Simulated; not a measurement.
# Sr2Si12, PBE: a self-consistent calculation at fixed positions

Program: an electronic-structure code (development build), plane waves with its own PAW datasets. The cell is a known structure type with other elements put in, then strained and with its atoms displaced. It was generated, and needn't be a real material.

## Input

Lengths are in Å, energies in eV and positions fractional. Keys for the starting density, mixing and convergence are left out.

```yaml
crystal:
  lattice:
    - [4.387993, -0.026577, 0.045243]
    - [2.224757, -5.14263, -0.040958]
    - [-0.120847, -0.146727, -11.63669]
  atoms:
    - { symbol: Sr, position: [0.276665, 0.463901, 0.746129] }
    - { symbol: Sr, position: [0.708649, 0.54676, 0.255973] }
    - { symbol: Si, position: [0.259093, 0.513787, 0.453295] }
    - { symbol: Si, position: [0.761284, 0.482417, 0.960351] }
    - { symbol: Si, position: [0.746485, 0.51087, 0.539395] }
    - { symbol: Si, position: [0.230508, 0.515002, 0.025535] }
    - { symbol: Si, position: [0.558075, 0.876286, 0.643738] }
    - { symbol: Si, position: [0.439242, 0.120702, 0.146488] }
    - { symbol: Si, position: [0.444449, 0.107786, 0.353412] }
    - { symbol: Si, position: [0.560716, 0.883439, 0.852007] }
    - { symbol: Si, position: [0.032016, 0.955482, 0.400143] }
    - { symbol: Si, position: [0.976376, 0.055229, 0.905663] }
    - { symbol: Si, position: [0.996154, 0.027868, 0.591204] }
    - { symbol: Si, position: [0.024116, 0.94732, 0.094395] }
kpoints:
  mp_grid: { grid: [5, 4, 2], shift: [0.0, 0.5, 0.5] }
magnetization:
  spin_polarized: false
scf:
  occupations: { method: fermi_dirac }
  lower_state_search: "off"
hamiltonian:
  pseudopotentials: { kind: paw }
  xc: pbe
basis:
  ecutwfc: 420
```

## Result

- Free energy: -14718.6711 eV per cell, -1051.3336 eV per atom (its zero depends on the PAW datasets)
- Energy extrapolated to zero smearing: -14718.6012 eV per cell
- Valence electrons: 68
- k-points at the start of the run: 20
- Spin: not polarised

Electrons near each atom are the smooth valence density's integral over a sphere (radii in Å: Sr 1.40, Si 1.40). The spheres may overlap, only waves up to 11 Å⁻¹ are summed, and the values aren't ionic charges.

| Atom | Electrons |
|---|---|
| Sr 1 | 8.09 |
| Sr 2 | 8.09 |
| Si 3 | 3.59 |
| Si 4 | 3.70 |
| Si 5 | 3.57 |
| Si 6 | 3.62 |
| Si 7 | 3.64 |
| Si 8 | 3.48 |
| Si 9 | 3.56 |
| Si 10 | 3.49 |
| Si 11 | 3.66 |
| Si 12 | 3.61 |
| Si 13 | 3.54 |
| Si 14 | 3.56 |

Long-wave Fourier components of the smooth valence density, as its integral over the cell times exp(-iG·r), in electrons:

| h k l | d, Å | Re | Im |
|---|---|---|---|
| 0 0 1 | 11.632 | -0.51 | -0.03 |
| 0 0 2 | 5.816 | -3.98 | 0.97 |
| 0 1 0 | 5.128 | -6.66 | 1.23 |
| 0 1 1 | 4.736 | 0.15 | -1.27 |
| 0 1 -1 | 4.649 | 0.14 | -0.41 |
| 1 1 0 | 4.052 | 0.08 | -0.34 |
| 1 0 0 | 4.016 | -1.98 | -0.44 |
| 0 1 2 | 3.895 | 6.27 | -0.59 |
| 0 0 3 | 3.877 | 1.63 | 0.34 |
| 1 1 -1 | 3.837 | 7.21 | 0.65 |
| 1 0 -1 | 3.830 | -6.50 | -0.39 |
| 1 1 1 | 3.815 | -7.49 | 0.10 |
| 0 1 -2 | 3.799 | 5.68 | 0.30 |
| 1 0 1 | 3.762 | 7.74 | 0.62 |

This state isn't known to be the ground state.
